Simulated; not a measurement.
# SiF6N2, PBE: a self-consistent calculation at fixed positions

Program: an electronic-structure code (development build), plane waves with its own PAW datasets. The cell is strained, with displaced atoms. It was generated, and needn't be a real material.

## Input

Lengths are in Å, energies in eV and positions fractional. Keys for the starting density, mixing and convergence are left out.

```yaml
crystal:
  lattice:
    - [5.725571, 0.010673, -0.044751]
    - [-2.853542, 4.880504, 0.019698]
    - [-0.03706, -0.00256, 4.83629]
  atoms:
    - { symbol: Si, position: [0.979639, 0.983949, 0.979305] }
    - { symbol: F, position: [0.158864, 0.856136, 0.228958] }
    - { symbol: F, position: [0.147358, 0.290863, 0.229505] }
    - { symbol: F, position: [0.713825, 0.82092, 0.193627] }
    - { symbol: F, position: [0.856302, 0.158873, 0.763987] }
    - { symbol: F, position: [0.266853, 0.117578, 0.812659] }
    - { symbol: F, position: [0.837881, 0.709686, 0.806229] }
    - { symbol: "N", position: [0.331415, 0.658596, 0.253373] }
    - { symbol: "N", position: [0.639984, 0.274678, 0.773356] }
kpoints:
  mp_grid: { grid: [4, 4, 4], shift: [0.5, 0.0, 0.0] }
magnetization:
  spin_polarized: false
scf:
  occupations: { method: fermi_dirac }
  lower_state_search: "off"
hamiltonian:
  pseudopotentials: { kind: paw }
  xc: pbe
basis:
  ecutwfc: 420
```

## Result

- Free energy: -6241.3074 eV per cell, -693.4786 eV per atom (its zero depends on the PAW datasets)
- Energy extrapolated to zero smearing: -6241.1839 eV per cell
- Valence electrons: 56
- k-points at the start of the run: 32
- Spin: not polarised

Electrons near each atom are the smooth valence density's integral over a sphere (radii in Å: Si 1.40, F 0.96, N 1.02). The spheres may overlap, only waves up to 11 Å⁻¹ are summed, and the values aren't ionic charges.

| Atom | Electrons |
|---|---|
| Si 1 | 6.96 |
| F 2 | 6.63 |
| F 3 | 6.62 |
| F 4 | 6.74 |
| F 5 | 6.69 |
| F 6 | 6.77 |
| F 7 | 6.81 |
| N 8 | 4.07 |
| N 9 | 4.14 |

Long-wave Fourier components of the smooth valence density, as its integral over the cell times exp(-iG·r), in electrons:

| h k l | d, Å | Re | Im |
|---|---|---|---|
| 1 0 0 | 4.948 | 9.88 | -0.28 |
| 1 -1 0 | 4.932 | 10.5 | -0.32 |
| 0 1 0 | 4.886 | 10.8 | 0.83 |
| 0 0 1 | 4.836 | 11.5 | -0.16 |
| 1 0 -1 | 3.483 | 15.8 | 1.02 |
| 1 -1 -1 | 3.475 | -5.58 | -0.77 |
| 0 1 -1 | 3.439 | -9.35 | -1.35 |
| 0 1 1 | 3.435 | 16.6 | 4.00 |
| 1 0 1 | 3.435 | -10.9 | 1.43 |
| 1 -1 1 | 3.431 | 15.8 | -3.36 |
| 2 -1 0 | 2.862 | -1.50 | 2.05 |
| 1 1 0 | 2.836 | -2.34 | -1.86 |
| 1 -2 0 | 2.826 | -3.28 | -6.26 |
| 2 -1 -1 | 2.480 | -2.19 | 0.86 |

This state isn't known to be the ground state.
